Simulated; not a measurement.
# Cr2DyPt2, PBE: a self-consistent calculation at fixed positions

Program: an electronic-structure code (development build), plane waves with its own PAW datasets. The cell is a known structure type with other elements put in, at an estimated volume. It was generated, and needn't be a real material.

## Input

Lengths are in Å, energies in eV and positions fractional. Keys for the starting density, mixing and convergence are left out.

```yaml
crystal:
  lattice:
    - [0.0, 4.059563, 0.0]
    - [4.059563, 0.0, 0.0]
    - [2.029782, 2.029782, -4.884372]
  atoms:
    - { symbol: Cr, position: [0.39, 0.39, 0.22] }
    - { symbol: Cr, position: [0.61, 0.61, 0.78] }
    - { symbol: Dy, position: [0.0, 0.0, 0.0] }
    - { symbol: Pt, position: [0.75, 0.25, 0.5] }
    - { symbol: Pt, position: [0.25, 0.75, 0.5] }
kpoints:
  mp_grid: { grid: [5, 5, 4], shift: [0.0, 0.0, 0.0] }
magnetization:
  spin_polarized: false
scf:
  occupations: { method: fermi_dirac }
  lower_state_search: "off"
hamiltonian:
  pseudopotentials: { kind: paw }
  xc: pbe
basis:
  ecutwfc: 420
```

## Result

- Free energy: -42403.7748 eV per cell, -8480.7550 eV per atom (its zero depends on the PAW datasets)
- Energy extrapolated to zero smearing: -42403.3492 eV per cell
- Valence electrons: 84
- k-points at the start of the run: 33
- Spin: not polarised

Electrons near each atom are the smooth valence density's integral over a sphere (radii in Å: Cr 1.40, Dy 1.40, Pt 1.40). The spheres may overlap, only waves up to 11 Å⁻¹ are summed, and the values aren't ionic charges.

| Atom | Electrons |
|---|---|
| Cr 1 | 14.09 |
| Cr 2 | 14.09 |
| Dy 3 | 17.97 |
| Pt 4 | 17.27 |
| Pt 5 | 17.27 |

Long-wave Fourier components of the smooth valence density, as its integral over the cell times exp(-iG·r), in electrons:

| h k l | d, Å | Re | Im |
|---|---|---|---|
| 0 0 1 | 4.884 | -8.48 | 0.00 |
| 0 1 0 | 3.749 | -1.95 | 0.00 |
| 0 1 1 | 3.749 | -1.95 | 0.00 |
| 1 0 0 | 3.749 | -1.95 | 0.00 |
| 1 0 1 | 3.749 | -1.95 | 0.00 |
| 1 1 1 | 2.870 | 9.71 | 0.00 |
| 1 -1 0 | 2.870 | 9.71 | 0.00 |
| 0 1 2 | 2.540 | 19.0 | 0.00 |
| 0 1 -1 | 2.540 | 19.0 | 0.00 |
| 1 0 2 | 2.540 | 19.0 | 0.00 |
| 1 0 -1 | 2.540 | 19.0 | 0.00 |
| 1 1 0 | 2.475 | 31.4 | 0.00 |
| 1 1 2 | 2.475 | 31.4 | 0.00 |
| 1 -1 1 | 2.475 | 31.4 | 0.00 |

This state isn't known to be the ground state.
